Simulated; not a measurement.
# Si2Zr4, PBEsol with spin-orbit coupling: a self-consistent calculation at fixed positions

Program: an electronic-structure code (development build), plane waves with its own PAW datasets. The cell matches entry 1540891 of the Crystallography Open Database, at 1.014 times its volume per atom.

## Input

Lengths are in Å, energies in eV and positions fractional. Keys for the starting density, mixing and convergence are left out.

```yaml
crystal:
  lattice:
    - [-3.30596697, 3.30596697, 2.69862552]
    - [3.30596697, -3.30596697, 2.69862552]
    - [3.30596697, 3.30596697, -2.69862552]
  atoms:
    - { symbol: Si, position: [0.25, 0.25, 0.0] }
    - { symbol: Si, position: [0.75, 0.75, 0.0] }
    - { symbol: Zr, position: [0.667, 0.167, 0.834] }
    - { symbol: Zr, position: [0.167, 0.333, 0.5] }
    - { symbol: Zr, position: [0.333, 0.833, 0.166] }
    - { symbol: Zr, position: [0.833, 0.667, 0.5] }
kpoints:
  mp_grid: { grid: [4, 4, 4], shift: [0.5, 0.5, 0.5] }
magnetization:
  noncollinear: true
  spin_orbit: true
scf:
  occupations: { method: fermi_dirac }
hamiltonian:
  pseudopotentials: { kind: paw_fr }
  xc: pbesol
basis:
  ecutwfc: 420
```

## Result

- Free energy: -17765.7790 eV per cell, -2960.9632 eV per atom (its zero depends on the PAW datasets)
- Energy extrapolated to zero smearing: -17765.7114 eV per cell
- Valence electrons: 56
- k-points at the start of the run: 64 (the crystal's symmetry wasn't imposed)
- Spin: spinor wavefunctions, with every site's spin moment under 0.01 μB

Electrons near each atom are the smooth valence density's integral over a sphere (radii in Å: Si 1.40, Zr 1.40). The spheres may overlap, only waves up to 11 Å⁻¹ are summed, and the values aren't ionic charges.

| Atom | Electrons |
|---|---|
| Si 1 | 3.62 |
| Si 2 | 3.62 |
| Zr 3 | 10.06 |
| Zr 4 | 10.06 |
| Zr 5 | 10.06 |
| Zr 6 | 10.06 |

Long-wave Fourier components of the smooth valence density, as its integral over the cell times exp(-iG·r), in electrons:

| h k l | d, Å | Re | Im |
|---|---|---|---|
| 0 0 1 | 4.675 | -3.86 | 0.00 |
| 1 -1 0 | 4.675 | -3.86 | 0.00 |
| 1 -1 1 | 3.306 | -10.5 | 0.00 |
| 1 -1 -1 | 3.306 | -10.5 | 0.00 |
| 1 1 -1 | 2.699 | 18.9 | 0.00 |
| 0 1 1 | 2.593 | 14.5 | 0.00 |
| 0 1 -2 | 2.593 | -14.5 | 0.00 |
| 1 0 1 | 2.593 | -14.5 | 0.00 |
| 1 0 -2 | 2.593 | 14.5 | 0.00 |
| 1 -2 0 | 2.593 | -14.5 | 0.00 |
| 1 -2 1 | 2.593 | 14.5 | 0.00 |
| 2 -1 -1 | 2.593 | -14.5 | 0.00 |
| 2 -1 0 | 2.593 | 14.5 | 0.00 |
| 0 0 2 | 2.338 | 4.82 | 0.00 |

This state isn't known to be the ground state.
